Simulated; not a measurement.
# Ba2Ti2O6, r2SCAN: a self-consistent calculation at fixed positions

Program: an electronic-structure code (development build), plane waves with its own PAW datasets. The cell matches entry 9015236 of the Crystallography Open Database, at 1.046 times its volume per atom.

## Input

Lengths are in Å, energies in eV and positions fractional. Keys for the starting density, mixing and convergence are left out.

```yaml
crystal:
  lattice:
    - [4.07541309, 4.06425722, 0.0]
    - [0.02227113, 4.07536233, 4.06424707]
    - [4.07541309, 0.01110511, 4.06424707]
  atoms:
    - { symbol: Ba, position: [0.0, 0.0, 0.0] }
    - { symbol: Ba, position: [0.5, 0.5, 0.5] }
    - { symbol: Ti, position: [0.24265, 0.24265, 0.24265] }
    - { symbol: Ti, position: [0.74265, 0.74265, 0.74265] }
    - { symbol: O, position: [0.49955, 0.00925, 0.00925] }
    - { symbol: O, position: [0.99955, 0.50925, 0.50925] }
    - { symbol: O, position: [0.00925, 0.49955, 0.00925] }
    - { symbol: O, position: [0.50925, 0.99955, 0.50925] }
    - { symbol: O, position: [0.00925, 0.00925, 0.49955] }
    - { symbol: O, position: [0.50925, 0.50925, 0.99955] }
kpoints:
  mp_grid: { grid: [4, 4, 4], shift: [0.5, 0.5, 0.5] }
magnetization:
  spin_polarized: true
scf:
  occupations: { method: fermi_dirac }
hamiltonian:
  pseudopotentials: { kind: paw }
  xc: r2scan
basis:
  ecutwfc: 500
```

## Result

- Free energy: -20367.5934 eV per cell, -2036.7593 eV per atom (its zero depends on the PAW datasets)
- Energy extrapolated to zero smearing: -20367.5934 eV per cell
- Valence electrons: 80
- k-points at the start of the run: 10
- Spin: collinear, with every site's spin moment under 0.01 μB

Electrons near each atom are the smooth valence density's integral over a sphere (radii in Å: Ba 1.40, Ti 1.40, O 0.95). The spheres may overlap, only waves up to 11 Å⁻¹ are summed, and the values aren't ionic charges.

| Atom | Electrons |
|---|---|
| Ba 1 | 7.40 |
| Ba 2 | 7.40 |
| Ti 3 | 11.65 |
| Ti 4 | 11.65 |
| O 5 | 5.72 |
| O 6 | 5.72 |
| O 7 | 5.72 |
| O 8 | 5.72 |
| O 9 | 5.72 |
| O 10 | 5.72 |

Long-wave Fourier components of the smooth valence density, as its integral over the cell times exp(-iG·r), in electrons:

| h k l | d, Å | Re | Im |
|---|---|---|---|
| 0 1 1 | 4.064 | -17.1 | -1.70 |
| 1 1 0 | 4.064 | -17.1 | -1.70 |
| 1 0 1 | 4.064 | -17.1 | -1.70 |
| 1 1 2 | 2.878 | 11.2 | 4.69 |
| 1 2 1 | 2.878 | 11.2 | 4.69 |
| 2 1 1 | 2.878 | 11.2 | 4.69 |
| 1 0 -1 | 2.870 | 11.2 | 0.00 |
| 0 1 -1 | 2.870 | 11.2 | 0.00 |
| 1 -1 0 | 2.870 | 11.2 | 0.00 |
| 2 2 2 | 2.353 | 14.5 | -8.31 |
| 2 0 0 | 2.344 | 14.5 | -2.78 |
| 0 0 2 | 2.344 | 14.5 | -2.78 |
| 0 2 0 | 2.344 | 14.5 | -2.78 |
| 0 2 2 | 2.032 | 30.0 | -1.08 |

This state isn't known to be the ground state.
